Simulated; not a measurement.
# Ir2LiF6Ag3, LDA: a self-consistent calculation at fixed positions

Program: an electronic-structure code (development build), plane waves with its own PAW datasets. The cell is a known structure type with other elements put in, then strained and with its atoms displaced. It was generated, and needn't be a real material.

## Input

Lengths are in Å, energies in eV and positions fractional. Keys for the starting density, mixing and convergence are left out.

```yaml
crystal:
  lattice:
    - [2.534835, 4.665074, -0.063628]
    - [2.763009, -4.796907, -0.053336]
    - [1.941609, -0.037846, -6.606197]
  atoms:
    - { symbol: Ir, position: [0.366441, 0.643623, 0.989003] }
    - { symbol: Ir, position: [0.677184, 0.391068, 0.995237] }
    - { symbol: Li, position: [0.899114, 0.892679, 0.030557] }
    - { symbol: F, position: [0.463785, 0.412525, 0.799318] }
    - { symbol: F, position: [0.563108, 0.58778, 0.193298] }
    - { symbol: F, position: [0.759246, 0.07928, 0.827962] }
    - { symbol: F, position: [0.990059, 0.329025, 0.141212] }
    - { symbol: F, position: [0.273275, 0.895974, 0.165027] }
    - { symbol: F, position: [0.042828, 0.756805, 0.836038] }
    - { symbol: Ag, position: [0.821893, 0.166753, 0.553715] }
    - { symbol: Ag, position: [0.153114, 0.780343, 0.535624] }
    - { symbol: Ag, position: [0.467725, 0.471299, 0.514912] }
kpoints:
  mp_grid: { grid: [4, 4, 3], shift: [0.5, 0.0, 0.5] }
magnetization:
  spin_polarized: false
scf:
  occupations: { method: fermi_dirac, width: 0.0381 }
  lower_state_search: "off"
hamiltonian:
  pseudopotentials: { kind: paw }
  xc: lda
basis:
  ecutwfc: 420
```

## Result

- Free energy: -50650.5792 eV per cell, -4220.8816 eV per atom (its zero depends on the PAW datasets)
- Energy extrapolated to zero smearing: -50650.5651 eV per cell
- Valence electrons: 136
- k-points at the start of the run: 24
- Spin: not polarised

Electrons near each atom are the smooth valence density's integral over a sphere (radii in Å: Ir 1.40, Li 1.40, F 0.96, Ag 1.40). The spheres may overlap, only waves up to 11 Å⁻¹ are summed, and the values aren't ionic charges.

| Atom | Electrons |
|---|---|
| Ir 1 | 16.41 |
| Ir 2 | 16.27 |
| Li 3 | 4.06 |
| F 4 | 6.82 |
| F 5 | 6.81 |
| F 6 | 6.79 |
| F 7 | 6.78 |
| F 8 | 6.61 |
| F 9 | 6.79 |
| Ag 10 | 18.37 |
| Ag 11 | 18.04 |
| Ag 12 | 18.22 |

Long-wave Fourier components of the smooth valence density, as its integral over the cell times exp(-iG·r), in electrons:

| h k l | d, Å | Re | Im |
|---|---|---|---|
| 0 0 1 | 6.562 | 0.43 | 12.9 |
| 1 -1 0 | 4.727 | -6.96 | 1.64 |
| 0 1 0 | 4.542 | -24.1 | 4.04 |
| 1 0 0 | 4.365 | -12.2 | 1.17 |
| 0 1 1 | 4.323 | -7.74 | 7.88 |
| 1 0 1 | 4.178 | -15.7 | 7.86 |
| 1 -1 1 | 3.842 | -0.79 | -2.77 |
| 1 -1 -1 | 3.828 | -2.71 | 0.45 |
| 0 1 -1 | 3.336 | -12.6 | 0.54 |
| 0 0 2 | 3.281 | 40.5 | -16.4 |
| 1 0 -1 | 3.260 | -1.95 | 2.10 |
| 0 1 2 | 3.086 | -18.2 | 0.12 |
| 1 0 2 | 3.035 | -8.83 | -6.25 |
| 1 -2 0 | 2.732 | -40.6 | 6.93 |

This state isn't known to be the ground state.
